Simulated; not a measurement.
# Sb4Pr2Pd2Te2Sn2Yb2, PBE: a self-consistent calculation at fixed positions

Program: an electronic-structure code (development build), plane waves with its own PAW datasets. The cell is a stack of two films. It was generated, and needn't be a real material.

## Input

Lengths are in Å, energies in eV and positions fractional. Keys for the starting density, mixing and convergence are left out.

```yaml
crystal:
  lattice:
    - [9.563161, 0.347306, -0.060058]
    - [-0.160103, -4.321339, 0.051559]
    - [-0.059305, -0.110443, 9.556468]
  atoms:
    - { symbol: Sb, position: [0.031951, 0.658396, 0.12754] }
    - { symbol: Sb, position: [0.022487, 0.095189, 0.390972] }
    - { symbol: Sb, position: [0.212189, 0.641672, 0.36869] }
    - { symbol: Sb, position: [0.888312, 0.130006, 0.130921] }
    - { symbol: Pr, position: [0.813101, 0.634979, 0.384401] }
    - { symbol: Pr, position: [0.282525, 0.139774, 0.122169] }
    - { symbol: Pd, position: [0.545179, 0.605109, 0.131191] }
    - { symbol: Pd, position: [0.532394, 0.171505, 0.384065] }
    - { symbol: Te, position: [0.321886, 0.622578, 0.661785] }
    - { symbol: Te, position: [0.0937, 0.141597, 0.873098] }
    - { symbol: Sn, position: [0.705126, 0.104896, 0.647487] }
    - { symbol: Sn, position: [0.728677, 0.619461, 0.860033] }
    - { symbol: Yb, position: [0.99859, 0.570631, 0.655706] }
    - { symbol: Yb, position: [0.433811, 0.153685, 0.857169] }
kpoints:
  mp_grid: { grid: [2, 4, 2], shift: [0.5, 0.5, 0.0] }
magnetization:
  spin_polarized: false
scf:
  occupations: { method: fermi_dirac }
  lower_state_search: "off"
hamiltonian:
  pseudopotentials: { kind: paw }
  xc: pbe
basis:
  ecutwfc: 420
```

## Result

- Free energy: -107349.8824 eV per cell, -7667.8487 eV per atom (its zero depends on the PAW datasets)
- Energy extrapolated to zero smearing: -107349.3222 eV per cell
- Valence electrons: 230
- k-points at the start of the run: 8
- Spin: not polarised

Electrons near each atom are the smooth valence density's integral over a sphere (radii in Å: Sb 1.40, Pr 1.40, Pd 1.40, Te 1.40, Sn 1.40, Yb 1.40). The spheres may overlap, only waves up to 11 Å⁻¹ are summed, and the values aren't ionic charges.

| Atom | Electrons |
|---|---|
| Sb 1 | 13.47 |
| Sb 2 | 13.39 |
| Sb 3 | 13.16 |
| Sb 4 | 13.34 |
| Pr 5 | 10.56 |
| Pr 6 | 10.53 |
| Pd 7 | 16.99 |
| Pd 8 | 16.96 |
| Te 9 | 14.15 |
| Te 10 | 14.21 |
| Sn 11 | 12.22 |
| Sn 12 | 12.15 |
| Yb 13 | 22.08 |
| Yb 14 | 22.05 |

Long-wave Fourier components of the smooth valence density, as its integral over the cell times exp(-iG·r), in electrons:

| h k l | d, Å | Re | Im |
|---|---|---|---|
| 0 0 1 | 9.554 | 1.97 | 1.32 |
| 1 0 0 | 9.543 | 13.0 | -7.05 |
| 1 0 -1 | 6.790 | -14.8 | 0.67 |
| 1 0 1 | 6.714 | -8.81 | -8.37 |
| 0 0 2 | 4.777 | -21.1 | 2.17 |
| 2 0 0 | 4.772 | 36.6 | -1.10 |
| 0 1 0 | 4.312 | -7.89 | -8.29 |
| 1 0 -2 | 4.291 | -6.50 | 23.1 |
| 2 0 -1 | 4.288 | 16.6 | 13.4 |
| 1 0 2 | 4.253 | 7.74 | -17.7 |
| 2 0 1 | 4.250 | -1.80 | -3.83 |
| 1 -1 0 | 4.042 | -8.26 | -19.1 |
| 0 1 1 | 3.964 | 15.3 | -15.5 |
| 0 1 -1 | 3.897 | 4.19 | -5.05 |

This state isn't known to be the ground state.
